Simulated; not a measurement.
# Tm2Cu5Pb3, LDA: a self-consistent calculation at fixed positions

Program: an electronic-structure code (development build), plane waves with its own PAW datasets. The cell is a stack of two films. It was generated, and needn't be a real material.

## Input

Lengths are in Å, energies in eV and positions fractional. Keys for the starting density, mixing and convergence are left out.

```yaml
crystal:
  lattice:
    - [4.841421, -0.054915, 0.036428]
    - [-0.054915, 4.6597, -0.107743]
    - [0.069998, -0.207031, 9.125114]
  atoms:
    - { symbol: Tm, position: [0.54874, 0.878977, 0.045762] }
    - { symbol: Cu, position: [0.062999, 0.642078, 0.134842] }
    - { symbol: Cu, position: [0.301826, 0.897088, 0.309438] }
    - { symbol: Cu, position: [0.822241, 0.897277, 0.311014] }
    - { symbol: Cu, position: [0.053988, 0.119096, 0.135133] }
    - { symbol: Cu, position: [0.556992, 0.371059, 0.222741] }
    - { symbol: Tm, position: [0.269405, 0.480482, 0.557466] }
    - { symbol: Pb, position: [0.759471, 0.961262, 0.552036] }
    - { symbol: Pb, position: [0.260004, 0.951681, 0.817407] }
    - { symbol: Pb, position: [0.74591, 0.461923, 0.814384] }
kpoints:
  mp_grid: { grid: [4, 4, 2], shift: [0.0, 0.5, 0.0] }
magnetization:
  spin_polarized: false
scf:
  occupations: { method: fermi_dirac }
  lower_state_search: "off"
hamiltonian:
  pseudopotentials: { kind: paw }
  xc: lda
basis:
  ecutwfc: 420
```

## Result

- Free energy: -92947.6320 eV per cell, -9294.7632 eV per atom (its zero depends on the PAW datasets)
- Energy extrapolated to zero smearing: -92947.2331 eV per cell
- Valence electrons: 183
- k-points at the start of the run: 16
- Spin: not polarised

Electrons near each atom are the smooth valence density's integral over a sphere (radii in Å: Tm 1.40, Cu 1.40, Pb 1.40). The spheres may overlap, only waves up to 11 Å⁻¹ are summed, and the values aren't ionic charges.

| Atom | Electrons |
|---|---|
| Tm 1 | 21.22 |
| Cu 2 | 18.85 |
| Cu 3 | 18.80 |
| Cu 4 | 19.16 |
| Cu 5 | 18.89 |
| Cu 6 | 18.36 |
| Tm 7 | 20.84 |
| Pb 8 | 12.24 |
| Pb 9 | 12.20 |
| Pb 10 | 12.10 |

Long-wave Fourier components of the smooth valence density, as its integral over the cell times exp(-iG·r), in electrons:

| h k l | d, Å | Re | Im |
|---|---|---|---|
| 0 0 1 | 9.117 | 12.6 | -50.6 |
| 1 0 0 | 4.840 | -3.36 | -9.75 |
| 0 1 0 | 4.655 | 22.0 | 23.8 |
| 0 0 2 | 4.559 | -20.0 | -29.8 |
| 1 0 1 | 4.301 | 1.94 | 0.17 |
| 1 0 -1 | 4.250 | 0.27 | 12.2 |
| 0 1 -1 | 4.225 | -0.49 | 26.1 |
| 0 1 1 | 4.072 | 21.2 | -17.7 |
| 1 -1 0 | 3.394 | 1.18 | 6.00 |
| 1 0 2 | 3.343 | -17.1 | -17.7 |
| 0 1 -2 | 3.334 | 5.52 | -11.8 |
| 1 1 0 | 3.318 | 6.07 | 9.67 |
| 1 0 -2 | 3.295 | 6.34 | 8.05 |
| 1 -1 1 | 3.227 | -20.6 | -24.1 |

This state isn't known to be the ground state.
